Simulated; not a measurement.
# Ag4Na2, PBE: a self-consistent calculation at fixed positions

Program: an electronic-structure code (development build), plane waves with its own PAW datasets. The cell is disordered. It was generated, and needn't be a real material.

## Input

Lengths are in Å, energies in eV and positions fractional. Keys for the starting density, mixing and convergence are left out.

```yaml
crystal:
  lattice:
    - [5.080262, -0.202069, -0.986729]
    - [0.665443, 4.613773, -0.3442]
    - [0.492326, 0.328501, 5.949337]
  atoms:
    - { symbol: Ag, position: [0.421282, 0.283398, 0.595462] }
    - { symbol: Ag, position: [0.225332, 0.989229, 0.922272] }
    - { symbol: Ag, position: [0.925748, 0.10141, 0.457524] }
    - { symbol: Ag, position: [0.60557, 0.717236, 0.262131] }
    - { symbol: Na, position: [0.123577, 0.503663, 0.184993] }
    - { symbol: Na, position: [0.843705, 0.618968, 0.727311] }
kpoints:
  mp_grid: { grid: [4, 4, 3], shift: [0.5, 0.0, 0.5] }
magnetization:
  spin_polarized: false
scf:
  occupations: { method: fermi_dirac }
  lower_state_search: "off"
hamiltonian:
  pseudopotentials: { kind: paw }
  xc: pbe
basis:
  ecutwfc: 420
```

## Result

- Free energy: -33333.6091 eV per cell, -5555.6015 eV per atom (its zero depends on the PAW datasets)
- Energy extrapolated to zero smearing: -33333.5799 eV per cell
- Valence electrons: 94
- k-points at the start of the run: 24
- Spin: not polarised

Electrons near each atom are the smooth valence density's integral over a sphere (radii in Å: Ag 1.40, Na 1.40). The spheres may overlap, only waves up to 11 Å⁻¹ are summed, and the values aren't ionic charges.

| Atom | Electrons |
|---|---|
| Ag 1 | 17.98 |
| Ag 2 | 17.98 |
| Ag 3 | 18.01 |
| Ag 4 | 17.98 |
| Na 5 | 8.42 |
| Na 6 | 8.35 |

Long-wave Fourier components of the smooth valence density, as its integral over the cell times exp(-iG·r), in electrons:

| h k l | d, Å | Re | Im |
|---|---|---|---|
| 0 0 1 | 5.942 | -14.6 | -3.29 |
| 1 0 0 | 5.113 | -0.23 | -5.47 |
| 0 1 0 | 4.643 | 8.77 | -2.97 |
| 1 0 -1 | 4.107 | -8.88 | -18.6 |
| 1 0 1 | 3.679 | 12.8 | -15.5 |
| 0 1 1 | 3.668 | 16.7 | 25.2 |
| 1 1 0 | 3.653 | -4.93 | -12.0 |
| 0 1 -1 | 3.649 | -12.3 | 12.6 |
| 1 -1 0 | 3.256 | 22.1 | -5.02 |
| 1 1 -1 | 3.221 | 0.13 | -16.1 |
| 1 1 1 | 3.013 | -14.1 | -16.4 |
| 0 0 2 | 2.971 | -0.90 | 0.26 |
| 1 -1 -1 | 2.949 | -46.6 | -11.3 |
| 1 -1 1 | 2.770 | 18.0 | -11.4 |

This state isn't known to be the ground state.
